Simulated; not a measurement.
# Mo2O6La2, r2SCAN: a self-consistent calculation at fixed positions

Program: an electronic-structure code (development build), plane waves with its own PAW datasets. The cell is a known structure type with other elements put in, at an estimated volume. It was generated, and needn't be a real material.

## Input

Lengths are in Å, energies in eV and positions fractional. Keys for the starting density, mixing and convergence are left out.

```yaml
crystal:
  lattice:
    - [4.22275478, 0.0, 0.0]
    - [0.0, 4.22275478, 0.0]
    - [0.0, 0.0, 8.44550956]
  atoms:
    - { symbol: Mo, position: [0.0, 0.0, 0.0], spin: 2.0 }
    - { symbol: Mo, position: [0.0, 0.0, 0.5], spin: -2.0 }
    - { symbol: O, position: [0.5, 0.0, 0.0] }
    - { symbol: O, position: [0.5, 0.0, 0.5] }
    - { symbol: O, position: [0.0, 0.5, 0.0] }
    - { symbol: O, position: [0.0, 0.5, 0.5] }
    - { symbol: O, position: [0.0, 0.0, 0.25] }
    - { symbol: O, position: [0.0, 0.0, 0.75] }
    - { symbol: La, position: [0.5, 0.5, 0.25] }
    - { symbol: La, position: [0.5, 0.5, 0.75] }
kpoints:
  mp_grid: { grid: [4, 4, 2], shift: [0.5, 0.5, 0.0] }
magnetization:
  spin_polarized: true
scf:
  occupations: { method: fermi_dirac, width: 0.0748 }
hamiltonian:
  pseudopotentials: { kind: paw }
  xc: r2scan
basis:
  ecutwfc: 500
```

## Result

- Free energy: -25885.3015 eV per cell, -2588.5302 eV per atom (its zero depends on the PAW datasets)
- Energy extrapolated to zero smearing: -25885.2884 eV per cell
- Valence electrons: 86
- k-points at the start of the run: 6
- Spin: collinear
- Total spin moment of the cell: about 0.0 μB

Electrons near each atom are the smooth valence density's integral over a sphere (radii in Å: Mo 1.40, O 0.95, La 1.40). The spheres may overlap, only waves up to 11 Å⁻¹ are summed, and the values aren't ionic charges. The spin moments are the program's own, from other spheres that don't overlap.

| Atom | Electrons | Spin moment, μB |
|---|---|---|
| Mo 1 | 12.75 | 1.53 |
| Mo 2 | 12.75 | -1.53 |
| O 3 | 5.68 | 0.08 |
| O 4 | 5.68 | -0.08 |
| O 5 | 5.68 | 0.08 |
| O 6 | 5.68 | -0.08 |
| O 7 | 5.68 | 0.00 |
| O 8 | 5.68 | 0.00 |
| La 9 | 7.95 | 0.00 |
| La 10 | 7.95 | 0.00 |

Long-wave Fourier components of the smooth valence density, as its integral over the cell times exp(-iG·r), in electrons:

| h k l | d, Å | Re | Im |
|---|---|---|---|
| 0 0 2 | 4.223 | 18.3 | 0.00 |
| 0 1 0 | 4.223 | 18.3 | 0.00 |
| 1 0 0 | 4.223 | 18.3 | 0.00 |
| 0 1 2 | 2.986 | 14.0 | 0.00 |
| 0 1 -2 | 2.986 | 14.0 | 0.00 |
| 1 0 2 | 2.986 | 14.0 | 0.00 |
| 1 0 -2 | 2.986 | 14.0 | 0.00 |
| 1 1 0 | 2.986 | 14.0 | 0.00 |
| 1 -1 0 | 2.986 | 14.0 | 0.00 |
| 1 1 2 | 2.438 | -16.2 | 0.00 |
| 1 1 -2 | 2.438 | -16.2 | 0.00 |
| 1 -1 2 | 2.438 | -16.2 | 0.00 |
| 1 -1 -2 | 2.438 | -16.2 | 0.00 |
| 0 0 4 | 2.111 | 32.5 | 0.00 |

This state isn't known to be the ground state.
